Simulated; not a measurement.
# Sn2S4N4C4, PBE: a self-consistent calculation at fixed positions

Program: an electronic-structure code (development build), plane waves with its own PAW datasets. The cell is strained, with displaced atoms. It was generated, and needn't be a real material.

## Input

Lengths are in Å, energies in eV and positions fractional. Keys for the starting density, mixing and convergence are left out.

```yaml
crystal:
  lattice:
    - [4.995468, 0.00034, 0.000685]
    - [-0.326146, 5.795155, -0.001013]
    - [-1.326554, -1.956296, 10.145275]
  atoms:
    - { symbol: Sn, position: [0.678101, 0.18602, 0.237821] }
    - { symbol: Sn, position: [0.329861, 0.82697, 0.751842] }
    - { symbol: S, position: [0.248043, 0.872301, 0.097935] }
    - { symbol: S, position: [0.787674, 0.12821, 0.901222] }
    - { symbol: S, position: [0.124442, 0.272954, 0.629726] }
    - { symbol: S, position: [0.865415, 0.718758, 0.384823] }
    - { symbol: "N", position: [0.355906, 0.420037, 0.160528] }
    - { symbol: "N", position: [0.627327, 0.604445, 0.839396] }
    - { symbol: "N", position: [0.432205, 0.213197, 0.409408] }
    - { symbol: "N", position: [0.557519, 0.771439, 0.591326] }
    - { symbol: C, position: [0.304663, 0.603927, 0.129954] }
    - { symbol: C, position: [0.68902, 0.397735, 0.871967] }
    - { symbol: C, position: [0.290749, 0.261027, 0.500644] }
    - { symbol: C, position: [0.692914, 0.764542, 0.496238] }
kpoints:
  mp_grid: { grid: [4, 3, 2], shift: [0.5, 0.0, 0.5] }
magnetization:
  spin_polarized: false
scf:
  occupations: { method: fermi_dirac }
  lower_state_search: "off"
hamiltonian:
  pseudopotentials: { kind: paw }
  xc: pbe
basis:
  ecutwfc: 420
```

## Result

- Free energy: -18192.1354 eV per cell, -1299.4382 eV per atom (its zero depends on the PAW datasets)
- Energy extrapolated to zero smearing: -18192.1353 eV per cell
- Valence electrons: 88
- k-points at the start of the run: 12
- Spin: not polarised

Electrons near each atom are the smooth valence density's integral over a sphere (radii in Å: Sn 1.40, S 1.32, N 1.02, C 1.06). The spheres may overlap, only waves up to 11 Å⁻¹ are summed, and the values aren't ionic charges.

| Atom | Electrons |
|---|---|
| Sn 1 | 11.97 |
| Sn 2 | 12.09 |
| S 3 | 5.55 |
| S 4 | 5.42 |
| S 5 | 5.55 |
| S 6 | 5.83 |
| N 7 | 5.25 |
| N 8 | 4.95 |
| N 9 | 5.14 |
| N 10 | 5.18 |
| C 11 | 4.66 |
| C 12 | 4.11 |
| C 13 | 4.48 |
| C 14 | 4.69 |

Long-wave Fourier components of the smooth valence density, as its integral over the cell times exp(-iG·r), in electrons:

| h k l | d, Å | Re | Im |
|---|---|---|---|
| 0 0 1 | 10.145 | -3.17 | 0.40 |
| 0 1 0 | 5.690 | 3.79 | 0.26 |
| 0 1 -1 | 5.420 | 13.9 | -1.69 |
| 0 0 2 | 5.073 | -12.8 | -1.36 |
| 1 0 0 | 4.939 | -20.8 | -0.43 |
| 1 0 -1 | 4.707 | -6.87 | 0.32 |
| 0 1 1 | 4.604 | -17.9 | 0.37 |
| 1 0 1 | 4.215 | 7.06 | 0.24 |
| 0 1 -2 | 4.203 | -5.66 | 0.72 |
| 1 -1 0 | 3.889 | -6.61 | 1.81 |
| 1 0 -2 | 3.815 | 24.7 | -0.41 |
| 1 -1 1 | 3.655 | -16.6 | 1.08 |
| 1 1 -1 | 3.646 | -5.72 | 0.79 |
| 1 -1 -1 | 3.608 | -4.66 | -0.30 |

This state isn't known to be the ground state.
